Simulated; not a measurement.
# Ge6YCo6, PBE: a self-consistent calculation at fixed positions

Program: an electronic-structure code (development build), plane waves with its own PAW datasets. The cell is a known structure type with other elements put in, then strained and with its atoms displaced. It was generated, and needn't be a real material.

## Input

Lengths are in Å, energies in eV and positions fractional. Keys for the starting density, mixing and convergence are left out.

```yaml
crystal:
  lattice:
    - [2.603311, 4.46598, -0.068735]
    - [-2.407378, 4.352858, -0.072643]
    - [0.006029, -0.125929, 7.497131]
  atoms:
    - { symbol: Ge, position: [0.363118, 0.298039, 0.995997] }
    - { symbol: Ge, position: [0.650134, 0.649649, 0.020705] }
    - { symbol: Ge, position: [0.971206, 0.003529, 0.354726] }
    - { symbol: Ge, position: [0.998248, 0.983989, 0.650423] }
    - { symbol: "Y", position: [0.969378, 5.0e-06, 0.975085] }
    - { symbol: Co, position: [0.505782, 0.475171, 0.244758] }
    - { symbol: Co, position: [0.446442, 0.064913, 0.255305] }
    - { symbol: Co, position: [0.01594, 0.459042, 0.273547] }
    - { symbol: Co, position: [0.026881, 0.453835, 0.759785] }
    - { symbol: Co, position: [0.466283, 0.042154, 0.724329] }
    - { symbol: Co, position: [0.478479, 0.491638, 0.727457] }
    - { symbol: Ge, position: [0.343495, 0.368651, 0.508786] }
    - { symbol: Ge, position: [0.639523, 0.664496, 0.476413] }
kpoints:
  mp_grid: { grid: [4, 4, 3], shift: [0.0, 0.5, 0.0] }
magnetization:
  spin_polarized: false
scf:
  occupations: { method: fermi_dirac }
  lower_state_search: "off"
hamiltonian:
  pseudopotentials: { kind: paw }
  xc: pbe
basis:
  ecutwfc: 420
```

## Result

- Free energy: -60374.4851 eV per cell, -4644.1912 eV per atom (its zero depends on the PAW datasets)
- Energy extrapolated to zero smearing: -60374.3258 eV per cell
- Valence electrons: 197
- k-points at the start of the run: 24
- Spin: not polarised

Electrons near each atom are the smooth valence density's integral over a sphere (radii in Å: Ge 1.40, Y 1.40, Co 1.39). The spheres may overlap, only waves up to 11 Å⁻¹ are summed, and the values aren't ionic charges.

| Atom | Electrons |
|---|---|
| Ge 1 | 13.69 |
| Ge 2 | 13.35 |
| Ge 3 | 13.32 |
| Ge 4 | 13.48 |
| Y 5 | 9.26 |
| Co 6 | 17.57 |
| Co 7 | 17.53 |
| Co 8 | 17.41 |
| Co 9 | 17.18 |
| Co 10 | 17.44 |
| Co 11 | 17.63 |
| Ge 12 | 14.18 |
| Ge 13 | 13.49 |

Long-wave Fourier components of the smooth valence density, as its integral over the cell times exp(-iG·r), in electrons:

| h k l | d, Å | Re | Im |
|---|---|---|---|
| 0 0 1 | 7.494 | -12.3 | -1.01 |
| 1 0 0 | 4.439 | -26.2 | -9.84 |
| 1 1 0 | 4.404 | -15.3 | 5.96 |
| 0 1 0 | 4.271 | -23.0 | -19.9 |
| 1 1 -1 | 3.853 | -2.22 | -3.90 |
| 1 0 -1 | 3.843 | -10.0 | -0.42 |
| 1 0 1 | 3.796 | 2.01 | 4.96 |
| 0 0 2 | 3.747 | -39.1 | -0.56 |
| 1 1 1 | 3.744 | -11.5 | -0.53 |
| 0 1 -1 | 3.740 | -2.26 | -5.19 |
| 0 1 1 | 3.682 | -3.78 | 0.55 |
| 1 1 -2 | 2.901 | 8.51 | 3.05 |
| 1 0 -2 | 2.884 | 3.15 | -3.19 |
| 1 0 2 | 2.844 | -2.64 | 24.6 |

This state isn't known to be the ground state.
